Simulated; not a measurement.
# SnTaH3, PBEsol with spin-orbit coupling: a self-consistent calculation at fixed positions

Program: an electronic-structure code (development build), plane waves with its own PAW datasets. The cell is a known structure type with other elements put in, then strained and with its atoms displaced. It was generated, and needn't be a real material.

## Input

Lengths are in Å, energies in eV and positions fractional. Keys for the starting density, mixing and convergence are left out.

```yaml
crystal:
  lattice:
    - [3.730217, -0.080228, -0.006378]
    - [-0.080228, 3.726851, 0.034969]
    - [-0.006378, 0.034969, 3.731035]
  atoms:
    - { symbol: Sn, position: [0.988566, 0.995074, 0.98526] }
    - { symbol: Ta, position: [0.486086, 0.51239, 0.512901] }
    - { symbol: H, position: [0.001708, 0.496614, 0.471487] }
    - { symbol: H, position: [0.539292, 0.016605, 0.500371] }
    - { symbol: H, position: [0.520274, 0.555454, 0.986071] }
kpoints:
  mp_grid: { grid: [5, 5, 5], shift: [0.0, 0.5, 0.0] }
magnetization:
  noncollinear: true
  spin_orbit: true
scf:
  occupations: { method: fermi_dirac }
hamiltonian:
  pseudopotentials: { kind: paw_fr }
  xc: pbesol
basis:
  ecutwfc: 420
```

## Result

- Free energy: -15826.2995 eV per cell, -3165.2599 eV per atom (its zero depends on the PAW datasets)
- Energy extrapolated to zero smearing: -15826.2744 eV per cell
- Valence electrons: 30
- k-points at the start of the run: 63
- Spin: spinor wavefunctions, with every site's spin moment under 0.01 μB

Electrons near each atom are the smooth valence density's integral over a sphere (radii in Å: Sn 1.40, Ta 1.40, H 0.66). The spheres may overlap, only waves up to 11 Å⁻¹ are summed, and the values aren't ionic charges.

| Atom | Electrons |
|---|---|
| Sn 1 | 12.20 |
| Ta 2 | 11.37 |
| H 3 | 0.71 |
| H 4 | 0.71 |
| H 5 | 0.72 |

Long-wave Fourier components of the smooth valence density, as its integral over the cell times exp(-iG·r), in electrons:

| h k l | d, Å | Re | Im |
|---|---|---|---|
| 0 0 1 | 3.731 | 0.66 | 1.52 |
| 1 0 0 | 3.728 | 0.71 | 0.22 |
| 0 1 0 | 3.724 | 0.74 | 1.09 |
| 1 -1 0 | 2.693 | 12.3 | 1.48 |
| 0 1 1 | 2.660 | 12.1 | 0.30 |
| 1 0 -1 | 2.641 | 12.0 | 0.90 |
| 1 0 1 | 2.633 | 12.0 | 0.97 |
| 0 1 -1 | 2.611 | 12.0 | -0.19 |
| 1 1 0 | 2.580 | 11.7 | 0.70 |
| 1 -1 -1 | 2.200 | 3.35 | -1.45 |
| 1 -1 1 | 2.168 | 3.15 | 0.59 |
| 1 1 1 | 2.133 | 3.03 | 1.13 |
| 1 1 -1 | 2.111 | 3.07 | -0.79 |
| 0 0 2 | 1.865 | 8.72 | 0.65 |

This state isn't known to be the ground state.
